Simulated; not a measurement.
# Mn2Sr2Bi4S, revPBE with spin-orbit coupling: a self-consistent calculation at fixed positions

Program: an electronic-structure code (development build), plane waves with its own PAW datasets. The cell is a crystal's, with a point defect. It was generated, and needn't be a real material.

## Input

Lengths are in Å, energies in eV and positions fractional. Keys for the starting density, mixing and convergence are left out.

```yaml
crystal:
  lattice:
    - [-0.063149, 4.631114, 0.003368]
    - [4.45782, -0.063149, -0.052873]
    - [2.330847, 2.275477, -11.850488]
  atoms:
    - { symbol: Mn, position: [0.748527, 0.254839, 0.500234] }
    - { symbol: Mn, position: [0.246519, 0.758143, 0.498751] }
    - { symbol: Sr, position: [0.126652, 0.118512, 0.767337] }
    - { symbol: Sr, position: [0.881704, 0.877725, 0.228392] }
    - { symbol: Bi, position: [0.329569, 0.325459, 0.34556] }
    - { symbol: Bi, position: [0.686386, 0.669106, 0.651139] }
    - { symbol: Bi, position: [0.509467, 0.989327, 0.999145] }
    - { symbol: Bi, position: [0.996153, 0.496014, 0.004747] }
    - { symbol: S, position: [0.652275, 0.45648, 0.859969] }
kpoints:
  mp_grid: { grid: [4, 4, 2], shift: [0.5, 0.5, 0.0] }
magnetization:
  noncollinear: true
  spin_orbit: true
scf:
  occupations: { method: fermi_dirac }
hamiltonian:
  pseudopotentials: { kind: paw_fr }
  xc: revpbe
basis:
  ecutwfc: 420
```

## Result

- Free energy: -65603.4198 eV per cell, -7289.2689 eV per atom (its zero depends on the PAW datasets)
- Energy extrapolated to zero smearing: -65603.1735 eV per cell
- Valence electrons: 116
- k-points at the start of the run: 16
- Spin: spinor wavefunctions, with every site's spin moment under 0.01 μB

Electrons near each atom are the smooth valence density's integral over a sphere (radii in Å: Mn 1.40, Sr 1.40, Bi 1.40, S 1.32). The spheres may overlap, only waves up to 11 Å⁻¹ are summed, and the values aren't ionic charges.

| Atom | Electrons |
|---|---|
| Mn 1 | 14.03 |
| Mn 2 | 14.04 |
| Sr 3 | 8.05 |
| Sr 4 | 8.02 |
| Bi 5 | 12.97 |
| Bi 6 | 13.03 |
| Bi 7 | 13.04 |
| Bi 8 | 13.00 |
| S 9 | 5.57 |

Long-wave Fourier components of the smooth valence density, as its integral over the cell times exp(-iG·r), in electrons:

| h k l | d, Å | Re | Im |
|---|---|---|---|
| 0 0 1 | 11.823 | -11.2 | 3.78 |
| 0 0 2 | 5.912 | 27.4 | 3.77 |
| 1 0 0 | 4.544 | -2.21 | 4.57 |
| 1 0 1 | 4.543 | -4.80 | 1.19 |
| 0 1 1 | 4.397 | -1.58 | -2.90 |
| 0 1 0 | 4.360 | -4.47 | -0.79 |
| 1 0 -1 | 3.994 | 13.8 | 3.89 |
| 1 0 2 | 3.990 | 11.7 | -3.17 |
| 0 0 3 | 3.941 | 8.20 | 1.25 |
| 0 1 2 | 3.918 | 15.1 | -1.63 |
| 0 1 -1 | 3.841 | 9.32 | 2.28 |
| 1 0 -2 | 3.310 | -18.2 | 3.88 |
| 1 0 3 | 3.307 | -20.6 | -3.23 |
| 0 1 3 | 3.281 | -17.9 | -0.41 |

A later search on this cell and these settings reached a state 361 meV per atom lower, so the state above isn't the ground state.
